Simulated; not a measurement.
# Cu4H8O8, PBE +U: a self-consistent calculation at fixed positions

Program: an electronic-structure code (development build), plane waves with its own PAW datasets. The cell is a known structure type with other elements put in, at an estimated volume. It was generated, and needn't be a real material.

## Input

Lengths are in Å, energies in eV and positions fractional. Keys for the starting density, mixing and convergence are left out.

```yaml
crystal:
  lattice:
    - [-0.1654237, 0.0, 6.2337315]
    - [5.18805796, 0.0, 0.0]
    - [2.55267355, 4.68198462, 1.55843238]
  atoms:
    - { symbol: Cu, position: [0.42373, 0.84746, 0.30508] }
    - { symbol: Cu, position: [0.92373, 0.84746, 0.30508] }
    - { symbol: Cu, position: [0.07627, 0.15254, 0.69492] }
    - { symbol: Cu, position: [0.57627, 0.15254, 0.69492] }
    - { symbol: H, position: [0.081266, 0.675914, 0.67609] }
    - { symbol: H, position: [0.581266, 0.675914, 0.67609] }
    - { symbol: H, position: [0.419311, 0.352004, 0.32391] }
    - { symbol: H, position: [0.919311, 0.352004, 0.32391] }
    - { symbol: H, position: [0.416, 0.5, 0.0] }
    - { symbol: H, position: [0.916, 0.5, 0.0] }
    - { symbol: O, position: [0.2445, 0.115, 0.0] }
    - { symbol: O, position: [0.7445, 0.115, 0.0] }
    - { symbol: O, position: [0.1077, 0.5994, 0.5592] }
    - { symbol: O, position: [0.6077, 0.5994, 0.5592] }
    - { symbol: O, position: [0.3873, 0.1586, 0.4408] }
    - { symbol: O, position: [0.8873, 0.1586, 0.4408] }
    - { symbol: H, position: [0.125, 0.666, 0.0] }
    - { symbol: H, position: [0.625, 0.666, 0.0] }
    - { symbol: O, position: [0.471, 0.687, 0.0] }
    - { symbol: O, position: [0.971, 0.687, 0.0] }
kpoints:
  mp_grid: { grid: [3, 4, 4], shift: [0.0, 0.5, 0.5] }
magnetization:
  spin_polarized: true
scf:
  occupations: { method: cold, width: 0.0347 }
hamiltonian:
  pseudopotentials: { kind: paw }
  xc: pbe
  hubbard:
    projectors: all-electron-ortho-atomic
    sites: [{ species: Cu, l: d, u_eff: 5.25 }]
basis:
  ecutwfc: 420
```

## Result

- Free energy: -31153.0915 eV per cell, -1557.6546 eV per atom (its zero depends on the PAW datasets)
- Energy extrapolated to zero smearing: -31153.0915 eV per cell
- Valence electrons: 132
- k-points at the start of the run: 24
- Spin: collinear
- Total spin moment of the cell: about 0.0 μB

Electrons near each atom are the smooth valence density's integral over a sphere (radii in Å: Cu 1.40, H 0.66, O 0.95). The spheres may overlap, only waves up to 11 Å⁻¹ are summed, and the values aren't ionic charges. The spin moments are the program's own, from other spheres that don't overlap.

| Atom | Electrons | Spin moment, μB |
|---|---|---|
| Cu 1 | 18.64 | 0.56 |
| Cu 2 | 18.64 | 0.56 |
| Cu 3 | 18.64 | -0.56 |
| Cu 4 | 18.64 | -0.56 |
| H 5 | 1.32 | 0.00 |
| H 6 | 1.32 | 0.00 |
| H 7 | 1.32 | 0.00 |
| H 8 | 1.32 | 0.00 |
| H 9 | 0.93 | 0.00 |
| H 10 | 0.93 | 0.00 |
| O 11 | 5.52 | 0.00 |
| O 12 | 5.52 | 0.00 |
| O 13 | 5.95 | 0.04 |
| O 14 | 5.95 | 0.04 |
| O 15 | 5.95 | -0.04 |
| O 16 | 5.95 | -0.04 |
| H 17 | 1.05 | 0.00 |
| H 18 | 1.05 | 0.00 |
| O 19 | 6.02 | 0.00 |
| O 20 | 6.02 | 0.00 |

Long-wave Fourier components of the smooth valence density, as its integral over the cell times exp(-iG·r), in electrons:

| h k l | d, Å | Re | Im |
|---|---|---|---|
| 0 0 1 | 4.682 | -19.9 | 0.00 |
| 0 1 1 | 4.537 | 35.8 | 1.09 |
| 0 1 0 | 4.537 | 35.8 | 1.09 |
| 2 0 0 | 2.957 | 37.5 | 2.52 |
| 2 0 1 | 2.957 | 37.5 | 2.52 |
| 2 -1 0 | 2.703 | 33.4 | -3.73 |
| 0 1 2 | 2.674 | -43.0 | 8.92 |
| 0 1 -1 | 2.674 | -43.0 | 8.92 |
| 2 1 1 | 2.641 | 29.1 | -0.78 |
| 0 2 1 | 2.593 | 52.2 | 1.75 |
| 2 -1 -1 | 2.341 | -12.7 | -21.8 |
| 2 -1 1 | 2.341 | -12.7 | -21.8 |
| 0 0 2 | 2.341 | -13.3 | 0.00 |
| 2 1 0 | 2.300 | -17.3 | 18.9 |

This state isn't known to be the ground state.
